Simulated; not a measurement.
# Cr2Eu2O6, RPBE: a self-consistent calculation at fixed positions

Program: an electronic-structure code (development build), plane waves with its own PAW datasets. The cell is a known structure type with other elements put in, at an estimated volume. It was generated, and needn't be a real material.

## Input

Lengths are in Å, energies in eV and positions fractional. Keys for the starting density, mixing and convergence are left out.

```yaml
crystal:
  lattice:
    - [5.741008, 0.0, 0.0]
    - [0.0, 5.741008, 0.0]
    - [0.0, 0.0, 4.068655]
  atoms:
    - { symbol: Cr, position: [0.0, 0.0, 0.0] }
    - { symbol: Cr, position: [0.5, 0.5, 0.0] }
    - { symbol: Eu, position: [0.0, 0.5, 0.5] }
    - { symbol: Eu, position: [0.5, 0.0, 0.5] }
    - { symbol: O, position: [0.0, 0.0, 0.5] }
    - { symbol: O, position: [0.5, 0.5, 0.5] }
    - { symbol: O, position: [0.2741, 0.7741, 0.0] }
    - { symbol: O, position: [0.2259, 0.2741, 0.0] }
    - { symbol: O, position: [0.7259, 0.2259, 0.0] }
    - { symbol: O, position: [0.7741, 0.7259, 0.0] }
kpoints:
  mp_grid: { grid: [3, 3, 5], shift: [0.5, 0.5, 0.0] }
magnetization:
  spin_polarized: false
scf:
  occupations: { method: fermi_dirac, width: 0.0708 }
  lower_state_search: "off"
hamiltonian:
  pseudopotentials: { kind: paw }
  xc: rpbe
basis:
  ecutwfc: 420
```

## Result

- Free energy: -27727.5359 eV per cell, -2772.7536 eV per atom (its zero depends on the PAW datasets)
- Energy extrapolated to zero smearing: -27727.1356 eV per cell
- Valence electrons: 98
- k-points at the start of the run: 9
- Spin: not polarised

Electrons near each atom are the smooth valence density's integral over a sphere (radii in Å: Cr 1.40, Eu 1.40, O 0.95). The spheres may overlap, only waves up to 11 Å⁻¹ are summed, and the values aren't ionic charges.

| Atom | Electrons |
|---|---|
| Cr 1 | 13.70 |
| Cr 2 | 13.70 |
| Eu 3 | 14.53 |
| Eu 4 | 14.53 |
| O 5 | 5.61 |
| O 6 | 5.61 |
| O 7 | 5.61 |
| O 8 | 5.61 |
| O 9 | 5.61 |
| O 10 | 5.61 |

Long-wave Fourier components of the smooth valence density, as the integral over the cell of the density times exp(-iG·r), in electrons:

| h k l | d, Å | Re | Im |
|---|---|---|---|
| 0 0 1 | 4.069 | 8.24 | 0.00 |
| 1 1 0 | 4.059 | 7.72 | 0.00 |
| 1 -1 0 | 4.059 | 7.72 | 0.00 |
| 1 1 1 | 2.874 | 27.3 | 0.00 |
| 1 1 -1 | 2.874 | 27.3 | 0.00 |
| 1 -1 1 | 2.874 | 27.3 | 0.00 |
| 1 -1 -1 | 2.874 | 27.3 | 0.00 |
| 0 2 0 | 2.870 | 28.5 | 0.00 |
| 2 0 0 | 2.870 | 28.5 | 0.00 |
| 1 2 0 | 2.567 | 4.76 | 0.00 |
| 1 -2 0 | 2.567 | -4.76 | 0.00 |
| 2 1 0 | 2.567 | -4.76 | 0.00 |
| 2 -1 0 | 2.567 | 4.76 | 0.00 |
| 0 2 1 | 2.345 | -20.8 | 0.00 |

This state isn't known to be the ground state. Spin polarisation was switched off, and a magnetic state may lie much lower.
